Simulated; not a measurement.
# GeRbI3, r2SCAN: a self-consistent calculation at fixed positions

Program: an electronic-structure code (development build), plane waves with its own PAW datasets. The cell is strained, with displaced atoms. It was generated, and needn't be a real material.

## Input

Lengths are in Å, energies in eV and positions fractional. Keys for the starting density, mixing and convergence are left out.

```yaml
crystal:
  lattice:
    - [5.90851, -0.022618, 0.020375]
    - [-0.022618, 5.769577, 0.071192]
    - [0.020375, 0.071192, 5.772509]
  atoms:
    - { symbol: Ge, position: [0.959703, 0.026821, 0.989997] }
    - { symbol: Rb, position: [0.46674, 0.466319, 0.477281] }
    - { symbol: I, position: [0.471753, 0.036785, 0.00397] }
    - { symbol: I, position: [0.008498, 0.518541, 0.968201] }
    - { symbol: I, position: [0.955527, 0.000906, 0.512295] }
kpoints:
  mp_grid: { grid: [3, 3, 3], shift: [0.0, 0.5, 0.0] }
magnetization:
  spin_polarized: false
scf:
  occupations: { method: fermi_dirac }
  lower_state_search: "off"
hamiltonian:
  pseudopotentials: { kind: paw }
  xc: r2scan
basis:
  ecutwfc: 500
```

## Result

- Free energy: -30169.2180 eV per cell, -6033.8436 eV per atom (its zero depends on the PAW datasets)
- Energy extrapolated to zero smearing: -30169.2180 eV per cell
- Valence electrons: 74
- k-points at the start of the run: 14
- Spin: not polarised

Electrons near each atom are the smooth valence density's integral over a sphere (radii in Å: Ge 1.40, Rb 1.40, I 1.40). The spheres may overlap, only waves up to 11 Å⁻¹ are summed, and the values aren't ionic charges.

| Atom | Electrons |
|---|---|
| Ge 1 | 12.56 |
| Rb 2 | 7.44 |
| I 3 | 15.10 |
| I 4 | 15.12 |
| I 5 | 15.13 |

Long-wave Fourier components of the smooth valence density, as the integral over the cell of the density times exp(-iG·r), in electrons:

| h k l | d, Å | Re | Im |
|---|---|---|---|
| 1 0 0 | 5.908 | 19.4 | 2.30 |
| 0 0 1 | 5.771 | 19.7 | 3.42 |
| 0 1 0 | 5.768 | 19.5 | -5.25 |
| 1 -1 0 | 4.144 | 3.60 | 2.24 |
| 1 0 1 | 4.143 | 3.41 | 2.77 |
| 0 1 1 | 4.131 | 3.27 | -2.40 |
| 1 0 -1 | 4.114 | 4.47 | -7.64 |
| 1 1 0 | 4.111 | 3.20 | 9.48 |
| 0 1 -1 | 4.030 | 4.07 | -1.66 |
| 1 -1 -1 | 3.386 | -26.8 | -2.84 |
| 1 1 1 | 3.385 | -27.1 | -2.69 |
| 1 -1 1 | 3.346 | -27.4 | -5.23 |
| 1 1 -1 | 3.313 | -25.9 | -0.54 |
| 2 0 0 | 2.954 | 39.8 | 13.9 |

This state isn't known to be the ground state.
